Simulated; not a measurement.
# Ca2In4P4, a composed functional: a self-consistent calculation at fixed positions

Program: an electronic-structure code (development build), plane waves with its own PAW datasets. The cell is strained, with displaced atoms. It was generated, and needn't be a real material.

## Input

Lengths are in Å, energies in eV and positions fractional. Keys for the starting density, mixing and convergence are left out.

```yaml
crystal:
  lattice:
    - [2.037288, 3.529343, -0.00131]
    - [-2.038214, 3.529877, -0.000954]
    - [-0.001542, -0.005656, 17.634804]
  atoms:
    - { symbol: Ca, position: [0.00877, 0.991997, 0.496725] }
    - { symbol: Ca, position: [0.996279, 0.987083, 0.999872] }
    - { symbol: In, position: [0.678595, 0.660844, 0.329804] }
    - { symbol: In, position: [0.335483, 0.33333, 0.834073] }
    - { symbol: In, position: [0.664503, 0.677803, 0.16792] }
    - { symbol: In, position: [0.334887, 0.327604, 0.668958] }
    - { symbol: P, position: [0.324913, 0.336721, 0.395492] }
    - { symbol: P, position: [0.672407, 0.671834, 0.894623] }
    - { symbol: P, position: [0.328558, 0.332207, 0.103292] }
    - { symbol: P, position: [0.664915, 0.66616, 0.603752] }
kpoints:
  mp_grid: { grid: [5, 5, 1], shift: [0.0, 0.0, 0.0] }
magnetization:
  spin_polarized: false
scf:
  occupations: { method: gaussian, width: 0.0809 }
  lower_state_search: "off"
hamiltonian:
  pseudopotentials: { kind: paw }
  xc: { exchange: { rpw86: 0.22, slater: 0.78 }, correlation: pbe }
basis:
  ecutwfc: 420
```

## Result

- Free energy: -28259.8377 eV per cell, -2825.9838 eV per atom (its zero depends on the PAW datasets)
- Energy extrapolated to zero smearing: -28259.8365 eV per cell
- Valence electrons: 92
- k-points at the start of the run: 13
- Spin: not polarised

Electrons near each atom are the smooth valence density's integral over a sphere (radii in Å: Ca 1.40, In 1.40, P 1.39). The spheres may overlap, only waves up to 11 Å⁻¹ are summed, and the values aren't ionic charges.

| Atom | Electrons |
|---|---|
| Ca 1 | 8.44 |
| Ca 2 | 8.44 |
| In 3 | 11.49 |
| In 4 | 11.51 |
| In 5 | 11.49 |
| In 6 | 11.47 |
| P 7 | 4.48 |
| P 8 | 4.51 |
| P 9 | 4.48 |
| P 10 | 4.46 |

Long-wave Fourier components of the smooth valence density, as the integral over the cell of the density times exp(-iG·r), in electrons:

| h k l | d, Å | Re | Im |
|---|---|---|---|
| 0 0 1 | 17.635 | 0.36 | -0.28 |
| 0 0 2 | 8.817 | -2.08 | 0.47 |
| 0 0 3 | 5.878 | -0.03 | 0.14 |
| 0 0 4 | 4.409 | -14.5 | 0.53 |
| 0 1 0 | 3.530 | -8.95 | 0.87 |
| 1 1 0 | 3.530 | -10.6 | 0.98 |
| 1 0 0 | 3.529 | -8.96 | 0.06 |
| 0 0 5 | 3.527 | -1.13 | -1.18 |
| 1 1 -1 | 3.461 | 19.9 | 0.50 |
| 0 1 -1 | 3.461 | -20.5 | 0.45 |
| 0 1 1 | 3.461 | 20.9 | 0.41 |
| 1 0 -1 | 3.461 | -20.9 | 1.07 |
| 1 1 1 | 3.461 | -20.4 | 1.38 |
| 1 0 1 | 3.460 | 20.1 | -0.35 |

This state isn't known to be the ground state.
